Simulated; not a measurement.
# H2Y2C, PBEsol: a self-consistent calculation at fixed positions

Program: an electronic-structure code (development build), plane waves with its own PAW datasets. The cell is strained, with displaced atoms. It was generated, and needn't be a real material.

## Input

Lengths are in Å, energies in eV and positions fractional. Keys for the starting density, mixing and convergence are left out.

```yaml
crystal:
  lattice:
    - [1.802459, 3.219573, -0.110921]
    - [-1.843117, 3.243047, -0.053211]
    - [-0.094678, -0.155464, 6.129949]
  atoms:
    - { symbol: H, position: [0.31722, 0.335563, 0.584284] }
    - { symbol: H, position: [0.694918, 0.636852, 0.400187] }
    - { symbol: "Y", position: [0.313788, 0.373458, 0.181612] }
    - { symbol: "Y", position: [0.695874, 0.58689, 0.757267] }
    - { symbol: C, position: [0.031487, 0.996215, 0.015233] }
kpoints:
  mp_grid: { grid: [6, 6, 3], shift: [0.5, 0.0, 0.5] }
magnetization:
  spin_polarized: false
scf:
  occupations: { method: fermi_dirac, width: 0.0304 }
  lower_state_search: "off"
hamiltonian:
  pseudopotentials: { kind: paw }
  xc: pbesol
basis:
  ecutwfc: 420
```

## Result

- Free energy: -7870.2186 eV per cell, -1574.0437 eV per atom (its zero depends on the PAW datasets)
- Energy extrapolated to zero smearing: -7870.2185 eV per cell
- Valence electrons: 28
- k-points at the start of the run: 54
- Spin: not polarised

Electrons near each atom are the smooth valence density's integral over a sphere (radii in Å: H 0.66, Y 1.40, C 1.06). The spheres may overlap, only waves up to 11 Å⁻¹ are summed, and the values aren't ionic charges.

| Atom | Electrons |
|---|---|
| H 1 | 0.64 |
| H 2 | 0.64 |
| Y 3 | 9.08 |
| Y 4 | 8.91 |
| C 5 | 3.71 |

Long-wave Fourier components of the smooth valence density, as its integral over the cell times exp(-iG·r), in electrons:

| h k l | d, Å | Re | Im |
|---|---|---|---|
| 0 0 1 | 6.122 | 6.26 | 0.31 |
| 1 1 0 | 3.228 | -1.58 | -0.86 |
| 0 1 0 | 3.192 | -7.08 | -1.12 |
| 1 0 0 | 3.155 | -2.09 | -0.40 |
| 0 0 2 | 3.061 | -5.75 | -3.98 |
| 1 1 -1 | 2.917 | -6.35 | 0.84 |
| 1 0 -1 | 2.866 | 10.1 | -2.05 |
| 0 1 1 | 2.834 | -3.71 | -2.45 |
| 0 1 -1 | 2.828 | 6.50 | 0.01 |
| 1 1 1 | 2.797 | 10.2 | 1.69 |
| 1 0 1 | 2.746 | -5.97 | -2.18 |
| 1 1 -2 | 2.280 | -0.78 | 0.37 |
| 1 0 -2 | 2.257 | 7.25 | -2.24 |
| 0 1 2 | 2.212 | 2.91 | 1.03 |

This state isn't known to be the ground state.
